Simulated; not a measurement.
# Rb2Cl6Mn2, a composed functional: a self-consistent calculation at fixed positions

Program: an electronic-structure code (development build), plane waves with its own PAW datasets. The cell is a slab in vacuum. It was generated, and needn't be a real material.

## Input

Lengths are in Å, energies in eV and positions fractional. Keys for the starting density, mixing and convergence are left out.

```yaml
crystal:
  lattice:
    - [7.28978, 0.0, 0.0]
    - [3.665124, -9.03961, 0.0]
    - [0.0, 0.0, 15.568546]
  atoms:
    - { symbol: Rb, position: [0.44918, 0.405593, 0.080813] }
    - { symbol: Rb, position: [0.632876, 0.849336, 0.054659] }
    - { symbol: Cl, position: [0.331886, 0.044792, 0.17596] }
    - { symbol: Cl, position: [0.513302, 0.684048, 0.228323] }
    - { symbol: Cl, position: [0.211529, 0.844406, 0.048392] }
    - { symbol: Cl, position: [0.015844, 0.668139, 0.25509] }
    - { symbol: Cl, position: [0.887702, 0.063482, 0.180235] }
    - { symbol: Cl, position: [0.908801, 0.409827, 0.115874] }
    - { symbol: Mn, position: [0.09844, 0.146163, 0.076853], spin: 4.5 }
    - { symbol: Mn, position: [0.176178, 0.888044, 0.212244], spin: 4.5 }
kpoints:
  mp_grid: { grid: [3, 2, 1], shift: [0.5, 0.5, 0.0] }
magnetization:
  spin_polarized: true
scf:
  occupations: { method: fermi_dirac, width: 0.0686 }
hamiltonian:
  pseudopotentials: { kind: paw }
  xc:
    exchange: { pbe: { weight: 1.0, kappa: 1.159, mu: 0.2544 } }
    correlation: lda
basis:
  ecutwfc: 420
```

## Result

- Free energy: -21211.0633 eV per cell, -2121.1063 eV per atom (its zero depends on the PAW datasets)
- Energy extrapolated to zero smearing: -21211.0463 eV per cell
- Valence electrons: 90
- k-points at the start of the run: 3
- Spin: collinear
- Total spin moment of the cell: about 0.0 μB

Electrons near each atom are the smooth valence density's integral over a sphere (radii in Å: Rb 1.40, Cl 1.28, Mn 1.40). The spheres may overlap, only waves up to 11 Å⁻¹ are summed, and the values aren't ionic charges. The spin moments are the program's own, from other spheres that don't overlap.

| Atom | Electrons | Spin moment, μB |
|---|---|---|
| Rb 1 | 7.41 | 0.00 |
| Rb 2 | 7.45 | 0.00 |
| Cl 3 | 6.39 | -0.04 |
| Cl 4 | 6.20 | 0.03 |
| Cl 5 | 6.25 | 0.03 |
| Cl 6 | 6.14 | 0.03 |
| Cl 7 | 6.33 | 0.00 |
| Cl 8 | 6.17 | -0.03 |
| Mn 9 | 13.96 | -3.93 |
| Mn 10 | 14.07 | 3.96 |

Long-wave Fourier components of the smooth valence density, as the integral over the cell of the density times exp(-iG·r), in electrons:

| h k l | d, Å | Re | Im |
|---|---|---|---|
| 0 0 1 | 15.569 | 50.0 | -61.2 |
| 0 1 0 | 9.040 | 21.7 | 9.63 |
| 0 1 1 | 7.817 | 23.8 | -19.1 |
| 0 1 -1 | 7.817 | 2.35 | 10.8 |
| 0 0 2 | 7.784 | -9.28 | -50.6 |
| 1 1 0 | 6.766 | 14.3 | -24.4 |
| 1 0 0 | 6.756 | 13.9 | -20.9 |
| 1 1 1 | 6.205 | -10.3 | -29.9 |
| 1 1 -1 | 6.205 | 20.2 | -4.67 |
| 1 0 1 | 6.197 | -9.55 | -21.9 |
| 1 0 -1 | 6.197 | 20.8 | 0.92 |
| 0 1 2 | 5.899 | -10.4 | -29.8 |
| 0 1 -2 | 5.899 | 3.19 | -1.38 |
| 0 0 3 | 5.189 | -15.6 | -11.2 |

This state isn't known to be the ground state.
